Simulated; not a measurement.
# Bi4Sm2Au2, PBE +U: a self-consistent calculation at fixed positions

Program: an electronic-structure code (development build), plane waves with its own PAW datasets. The cell is a known structure type with other elements put in, then strained and with its atoms displaced. It was generated, and needn't be a real material.

## Input

Lengths are in Å, energies in eV and positions fractional. Keys for the starting density, mixing and convergence are left out.

```yaml
crystal:
  lattice:
    - [4.597324, 0.017312, -0.033054]
    - [0.017312, 4.554564, -0.032606]
    - [-0.070553, -0.069596, 9.656908]
  atoms:
    - { symbol: Bi, position: [0.261517, 0.249386, 0.821195] }
    - { symbol: Bi, position: [0.75183, 0.82016, 0.168632] }
    - { symbol: Sm, position: [0.736769, 0.723614, 0.756639], spin: 5.0 }
    - { symbol: Sm, position: [0.240272, 0.251853, 0.238494], spin: -5.0 }
    - { symbol: Bi, position: [0.779269, 0.231767, 0.50614] }
    - { symbol: Bi, position: [0.257929, 0.757748, 0.502171] }
    - { symbol: Au, position: [0.744922, 0.251698, 0.980129] }
    - { symbol: Au, position: [0.226635, 0.73641, 0.983037] }
kpoints:
  mp_grid: { grid: [4, 4, 2], shift: [0.5, 0.0, 0.5] }
magnetization:
  spin_polarized: true
scf:
  occupations: { method: cold, width: 0.085 }
hamiltonian:
  pseudopotentials: { kind: paw }
  xc: pbe
  hubbard:
    sites: [{ species: Sm, l: f, u_eff: 6.86 }]
    projectors: all-electron-ortho-atomic
basis:
  ecutwfc: 420
```

## Result

- Free energy: -92375.6051 eV per cell, -11546.9506 eV per atom (its zero depends on the PAW datasets)
- Energy extrapolated to zero smearing: -92375.6041 eV per cell
- Valence electrons: 130
- k-points at the start of the run: 16
- Spin: collinear
- Total spin moment of the cell: about 0.0 μB

Electrons near each atom are the smooth valence density's integral over a sphere (radii in Å: Bi 1.40, Sm 1.40, Au 1.40). The spheres may overlap, only waves up to 11 Å⁻¹ are summed, and the values aren't ionic charges. The spin moments are the program's own, from other spheres that don't overlap.

| Atom | Electrons | Spin moment, μB |
|---|---|---|
| Bi 1 | 13.04 | -0.01 |
| Bi 2 | 12.97 | 0.02 |
| Sm 3 | 13.95 | 5.85 |
| Sm 4 | 13.90 | -5.86 |
| Bi 5 | 12.90 | 0.00 |
| Bi 6 | 12.90 | 0.01 |
| Au 7 | 18.00 | 0.00 |
| Au 8 | 17.96 | 0.00 |

Long-wave Fourier components of the smooth valence density, as the integral over the cell of the density times exp(-iG·r), in electrons:

| h k l | d, Å | Re | Im |
|---|---|---|---|
| 0 0 1 | 9.655 | 22.5 | 5.33 |
| 0 0 2 | 4.828 | 15.6 | 4.38 |
| 1 0 0 | 4.597 | 2.29 | 0.03 |
| 0 1 0 | 4.554 | 2.99 | -1.17 |
| 1 0 -1 | 4.174 | 4.58 | 2.75 |
| 0 1 -1 | 4.142 | 3.25 | 5.36 |
| 1 0 1 | 4.128 | -4.54 | -1.63 |
| 0 1 1 | 4.096 | -5.21 | -5.96 |
| 1 0 -2 | 3.353 | -8.90 | 1.24 |
| 0 1 -2 | 3.337 | -11.4 | 5.18 |
| 1 0 2 | 3.305 | 15.0 | 0.17 |
| 0 1 2 | 3.289 | 11.2 | -2.07 |
| 1 1 0 | 3.247 | 6.96 | 3.22 |
| 1 -1 0 | 3.223 | -6.61 | 4.02 |

A later search on this cell and these settings reached a state 1.6 meV per atom lower, so the state above isn't the ground state. An open f shell has many self-consistent states, and a run often ends in a higher one.
